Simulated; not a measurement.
# K2Rh4P4, PBE: a self-consistent calculation at fixed positions

Program: an electronic-structure code (development build), plane waves with its own PAW datasets. The cell is strained, with displaced atoms. It was generated, and needn't be a real material.

## Input

Lengths are in Å, energies in eV and positions fractional. Keys for the starting density, mixing and convergence are left out.

```yaml
crystal:
  lattice:
    - [-0.086855, 7.82546, -0.076438]
    - [3.964452, -0.043427, 0.01899]
    - [1.928766, 1.998543, -6.719099]
  atoms:
    - { symbol: K, position: [0.002153, 0.014711, 0.997069] }
    - { symbol: K, position: [0.498026, 0.017336, 0.97638] }
    - { symbol: Rh, position: [0.368812, 0.277562, 0.474241] }
    - { symbol: Rh, position: [0.890102, 0.253283, 0.512342] }
    - { symbol: Rh, position: [0.111266, 0.723364, 0.526955] }
    - { symbol: Rh, position: [0.639222, 0.715345, 0.498245] }
    - { symbol: P, position: [0.167062, 0.367334, 0.273226] }
    - { symbol: P, position: [0.697802, 0.361554, 0.282583] }
    - { symbol: P, position: [0.306646, 0.637586, 0.752461] }
    - { symbol: P, position: [0.826709, 0.621531, 0.724599] }
kpoints:
  mp_grid: { grid: [3, 5, 3], shift: [0.5, 0.0, 0.5] }
magnetization:
  spin_polarized: false
scf:
  occupations: { method: cold, width: 0.0312 }
  lower_state_search: "off"
hamiltonian:
  pseudopotentials: { kind: paw }
  xc: pbe
basis:
  ecutwfc: 420
```

## Result

- Free energy: -31714.4312 eV per cell, -3171.4431 eV per atom (its zero depends on the PAW datasets)
- Energy extrapolated to zero smearing: -31714.4312 eV per cell
- Valence electrons: 106
- k-points at the start of the run: 23
- Spin: not polarised

Electrons near each atom are the smooth valence density's integral over a sphere (radii in Å: K 1.40, Rh 1.40, P 1.39). The spheres may overlap, only waves up to 11 Å⁻¹ are summed, and the values aren't ionic charges.

| Atom | Electrons |
|---|---|
| K 1 | 7.88 |
| K 2 | 7.86 |
| Rh 3 | 16.13 |
| Rh 4 | 16.48 |
| Rh 5 | 16.41 |
| Rh 6 | 16.24 |
| P 7 | 4.58 |
| P 8 | 4.54 |
| P 9 | 4.30 |
| P 10 | 4.81 |

Long-wave Fourier components of the smooth valence density, as its integral over the cell times exp(-iG·r), in electrons:

| h k l | d, Å | Re | Im |
|---|---|---|---|
| 1 0 0 | 7.472 | 4.62 | 0.32 |
| 0 0 1 | 6.708 | -47.7 | 2.51 |
| 1 0 1 | 5.945 | -3.61 | 1.66 |
| 1 0 -1 | 4.386 | -2.79 | -4.53 |
| 0 1 0 | 3.811 | -2.37 | -1.64 |
| 0 1 1 | 3.792 | 9.45 | 0.30 |
| 2 0 1 | 3.775 | 6.89 | 1.83 |
| 2 0 0 | 3.736 | 6.53 | 0.15 |
| 1 -1 0 | 3.544 | 2.83 | 0.09 |
| 1 1 1 | 3.475 | 1.38 | 1.69 |
| 1 0 2 | 3.469 | 3.67 | -7.86 |
| 0 0 2 | 3.354 | 47.3 | 1.02 |
| 1 -1 -1 | 3.294 | -3.69 | 4.19 |
| 1 1 0 | 3.263 | -1.18 | 0.59 |

This state isn't known to be the ground state.
